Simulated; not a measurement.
# Si7C8, PBE: a self-consistent calculation at fixed positions

Program: an electronic-structure code (development build), plane waves with its own PAW datasets. The cell is a crystal's, with a point defect. It was generated, and needn't be a real material.

## Input

Lengths are in Å, energies in eV and positions fractional. Keys for the starting density, mixing and convergence are left out.

```yaml
crystal:
  lattice:
    - [0.0, 4.40294744, 4.40294744]
    - [4.40294744, 0.0, 4.40294744]
    - [4.40294744, 4.40294744, 0.0]
  atoms:
    - { symbol: Si, position: [0.0, 0.0, 0.5] }
    - { symbol: Si, position: [0.0, 0.5, 0.0] }
    - { symbol: Si, position: [0.0, 0.5, 0.5] }
    - { symbol: Si, position: [0.5, 0.0, 0.0] }
    - { symbol: Si, position: [0.5, 0.0, 0.5] }
    - { symbol: Si, position: [0.5, 0.5, 0.0] }
    - { symbol: Si, position: [0.5, 0.5, 0.5] }
    - { symbol: C, position: [0.129960377, 0.129960377, 0.129960377], spin: 0.75 }
    - { symbol: C, position: [0.129960377, 0.129960377, 0.610118868], spin: 0.75 }
    - { symbol: C, position: [0.129960377, 0.610118868, 0.129960377], spin: 0.75 }
    - { symbol: C, position: [0.125, 0.625, 0.625] }
    - { symbol: C, position: [0.610118868, 0.129960377, 0.129960377], spin: 0.75 }
    - { symbol: C, position: [0.625, 0.125, 0.625] }
    - { symbol: C, position: [0.625, 0.625, 0.125] }
    - { symbol: C, position: [0.625, 0.625, 0.625] }
kpoints:
  mp_grid: { grid: [4, 4, 4], shift: [0.0, 0.0, 0.0] }
magnetization:
  spin_polarized: true
scf:
  occupations: { method: fermi_dirac, width: 0.0202 }
hamiltonian:
  pseudopotentials: { kind: paw }
  xc: pbe
basis:
  ecutwfc: 420
total_charge: -1
```

## Result

- Free energy: -6445.9104 eV per cell, -429.7274 eV per atom (its zero depends on the PAW datasets)
- Energy extrapolated to zero smearing: -6445.9073 eV per cell
- Valence electrons: 61
- k-points at the start of the run: 8
- Spin: collinear
- Total spin moment of the cell: about 1.5 μB

Electrons near each atom are the smooth valence density's integral over a sphere (radii in Å: Si 1.40, C 1.06). The spheres may overlap, only waves up to 11 Å⁻¹ are summed, and the values aren't ionic charges. The spin moments are the program's own, from other spheres that don't overlap.

| Atom | Electrons | Spin moment, μB |
|---|---|---|
| Si 1 | 4.50 | 0.00 |
| Si 2 | 4.50 | 0.00 |
| Si 3 | 4.50 | 0.00 |
| Si 4 | 4.50 | 0.00 |
| Si 5 | 4.50 | 0.00 |
| Si 6 | 4.50 | 0.00 |
| Si 7 | 4.44 | 0.00 |
| C 8 | 3.97 | 0.21 |
| C 9 | 3.97 | 0.21 |
| C 10 | 3.97 | 0.21 |
| C 11 | 4.22 | 0.00 |
| C 12 | 3.97 | 0.21 |
| C 13 | 4.22 | 0.00 |
| C 14 | 4.22 | 0.00 |
| C 15 | 4.22 | 0.00 |

Long-wave Fourier components of the smooth valence density, as its integral over the cell times exp(-iG·r), in electrons:

| h k l | d, Å | Re | Im |
|---|---|---|---|
| 0 0 1 | 5.084 | -2.85 | -0.48 |
| 0 1 0 | 5.084 | -2.85 | -0.48 |
| 1 0 0 | 5.084 | -2.85 | -0.48 |
| 1 1 1 | 5.084 | -2.85 | 0.48 |
| 0 1 1 | 4.403 | -2.89 | 0.00 |
| 1 0 1 | 4.403 | -2.89 | 0.00 |
| 1 1 0 | 4.403 | -2.89 | 0.00 |
| 1 2 1 | 3.113 | -1.07 | 0.00 |
| 2 1 1 | 3.113 | -1.07 | 0.00 |
| 0 1 -1 | 3.113 | -1.07 | 0.00 |
| 1 0 -1 | 3.113 | -1.07 | 0.00 |
| 1 1 2 | 3.113 | -1.07 | 0.00 |
| 1 -1 0 | 3.113 | -1.07 | 0.00 |
| 0 1 2 | 2.655 | -0.66 | 0.24 |

This state isn't known to be the ground state.
